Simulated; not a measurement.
# F6TiRb2S, PBE: a self-consistent calculation at fixed positions

Program: an electronic-structure code (development build), plane waves with its own PAW datasets. The cell is a known structure type with other elements put in, at an estimated volume. It was generated, and needn't be a real material.

## Input

Lengths are in Å, energies in eV and positions fractional. Keys for the starting density, mixing and convergence are left out.

```yaml
crystal:
  lattice:
    - [0.0, 4.274049, 4.274049]
    - [4.274049, 0.0, 4.274049]
    - [4.274049, 4.274049, 0.0]
  atoms:
    - { symbol: F, position: [0.7807, 0.2193, 0.2193] }
    - { symbol: F, position: [0.2193, 0.7807, 0.2193] }
    - { symbol: F, position: [0.2193, 0.7807, 0.7807] }
    - { symbol: F, position: [0.7807, 0.2193, 0.7807] }
    - { symbol: F, position: [0.2193, 0.2193, 0.7807] }
    - { symbol: F, position: [0.7807, 0.7807, 0.2193] }
    - { symbol: Ti, position: [0.0, 0.0, 0.0] }
    - { symbol: Rb, position: [0.25, 0.25, 0.25] }
    - { symbol: Rb, position: [0.75, 0.75, 0.75] }
    - { symbol: S, position: [0.5, 0.5, 0.5] }
kpoints:
  mp_grid: { grid: [4, 4, 4], shift: [0.0, 0.0, 0.0] }
magnetization:
  spin_polarized: false
scf:
  occupations: { method: fermi_dirac }
  lower_state_search: "off"
hamiltonian:
  pseudopotentials: { kind: paw }
  xc: pbe
total_charge: 1
basis:
  ecutwfc: 420
```

## Result

- Free energy: -14799.4995 eV per cell, -1479.9500 eV per atom (its zero depends on the PAW datasets)
- Energy extrapolated to zero smearing: -14799.3510 eV per cell
- Valence electrons: 77
- k-points at the start of the run: 8
- Spin: not polarised

Electrons near each atom are the smooth valence density's integral over a sphere (radii in Å: F 0.96, Ti 1.40, Rb 1.40, S 1.32). The spheres may overlap, only waves up to 11 Å⁻¹ are summed, and the values aren't ionic charges.

| Atom | Electrons |
|---|---|
| F 1 | 6.69 |
| F 2 | 6.69 |
| F 3 | 6.69 |
| F 4 | 6.69 |
| F 5 | 6.69 |
| F 6 | 6.69 |
| Ti 7 | 12.38 |
| Rb 8 | 7.44 |
| Rb 9 | 7.44 |
| S 10 | 4.63 |

Long-wave Fourier components of the smooth valence density, as its integral over the cell times exp(-iG·r), in electrons:

| h k l | d, Å | Re | Im |
|---|---|---|---|
| 0 0 1 | 4.935 | 12.6 | 0.00 |
| 0 1 0 | 4.935 | 12.6 | 0.00 |
| 1 0 0 | 4.935 | 12.6 | 0.00 |
| 1 1 1 | 4.935 | 12.6 | 0.00 |
| 0 1 1 | 4.274 | 14.2 | 0.00 |
| 1 0 1 | 4.274 | 14.2 | 0.00 |
| 1 1 0 | 4.274 | 14.2 | 0.00 |
| 0 1 -1 | 3.022 | 8.66 | 0.00 |
| 1 0 -1 | 3.022 | 8.66 | 0.00 |
| 1 1 2 | 3.022 | 8.66 | 0.00 |
| 1 2 1 | 3.022 | 8.66 | 0.00 |
| 1 -1 0 | 3.022 | 8.66 | 0.00 |
| 2 1 1 | 3.022 | 8.66 | 0.00 |
| 0 1 2 | 2.577 | 2.82 | 0.00 |

This state isn't known to be the ground state.
